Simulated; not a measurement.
# PdS2Sn8Na2, r2SCAN: a self-consistent calculation at fixed positions

Program: an electronic-structure code (development build), plane waves with its own PAW datasets. The cell is disordered. It was generated, and needn't be a real material.

## Input

Lengths are in Å, energies in eV and positions fractional. Keys for the starting density, mixing and convergence are left out.

```yaml
crystal:
  lattice:
    - [6.799327, -0.275832, -0.674364]
    - [-0.708253, 7.252108, -1.148334]
    - [0.141451, -0.161707, 7.524402]
  atoms:
    - { symbol: Pd, position: [0.917642, 0.189775, 0.682294] }
    - { symbol: S, position: [0.219141, 0.407287, 0.342843] }
    - { symbol: S, position: [0.908628, 0.766441, 0.140954] }
    - { symbol: Sn, position: [0.277508, 0.060776, 0.860108] }
    - { symbol: Sn, position: [0.683743, 0.935375, 0.895308] }
    - { symbol: Sn, position: [0.424374, 0.097319, 0.264768] }
    - { symbol: Sn, position: [0.671252, 0.838833, 0.449794] }
    - { symbol: Sn, position: [0.215034, 0.793901, 0.427795] }
    - { symbol: Sn, position: [0.465279, 0.513545, 0.67562] }
    - { symbol: Sn, position: [0.87465, 0.146495, 0.268236] }
    - { symbol: Sn, position: [0.311503, 0.707803, 0.026333] }
    - { symbol: Na, position: [0.623492, 0.410092, 0.059] }
    - { symbol: Na, position: [0.943847, 0.6321, 0.708194] }
kpoints:
  mp_grid: { grid: [3, 3, 3], shift: [0.5, 0.5, 0.5] }
magnetization:
  spin_polarized: false
scf:
  occupations: { method: fermi_dirac }
  lower_state_search: "off"
hamiltonian:
  pseudopotentials: { kind: paw }
  xc: r2scan
basis:
  ecutwfc: 500
```

## Result

- Free energy: -60082.1031 eV per cell, -4621.7002 eV per atom (its zero depends on the PAW datasets)
- Energy extrapolated to zero smearing: -60081.9886 eV per cell
- Valence electrons: 160
- k-points at the start of the run: 14
- Spin: not polarised

Electrons near each atom are the smooth valence density's integral over a sphere (radii in Å: Pd 1.40, S 1.32, Sn 1.40, Na 1.40). The spheres may overlap, only waves up to 11 Å⁻¹ are summed, and the values aren't ionic charges.

| Atom | Electrons |
|---|---|
| Pd 1 | 17.03 |
| S 2 | 5.18 |
| S 3 | 5.20 |
| Sn 4 | 12.11 |
| Sn 5 | 12.15 |
| Sn 6 | 12.20 |
| Sn 7 | 12.13 |
| Sn 8 | 12.13 |
| Sn 9 | 12.05 |
| Sn 10 | 12.11 |
| Sn 11 | 12.17 |
| Na 12 | 8.22 |
| Na 13 | 8.24 |

Long-wave Fourier components of the smooth valence density, as its integral over the cell times exp(-iG·r), in electrons:

| h k l | d, Å | Re | Im |
|---|---|---|---|
| 0 0 1 | 7.367 | -1.94 | 3.97 |
| 0 1 0 | 7.190 | 24.9 | 7.41 |
| 1 0 0 | 6.753 | -7.70 | 1.43 |
| 0 1 -1 | 5.717 | 1.15 | 8.01 |
| 1 -1 0 | 5.296 | -5.85 | 17.4 |
| 1 0 -1 | 5.254 | -6.26 | -9.79 |
| 1 0 1 | 4.741 | -17.2 | 4.12 |
| 0 1 1 | 4.717 | 3.12 | -9.97 |
| 1 1 0 | 4.618 | 15.1 | -2.05 |
| 1 -1 1 | 4.427 | -10.5 | -0.76 |
| 1 1 -1 | 4.303 | -10.0 | -2.34 |
| 1 -1 -1 | 4.184 | 3.32 | -24.6 |
| 0 0 2 | 3.684 | -12.8 | 6.05 |
| 1 1 1 | 3.613 | 10.0 | 1.83 |

This state isn't known to be the ground state.
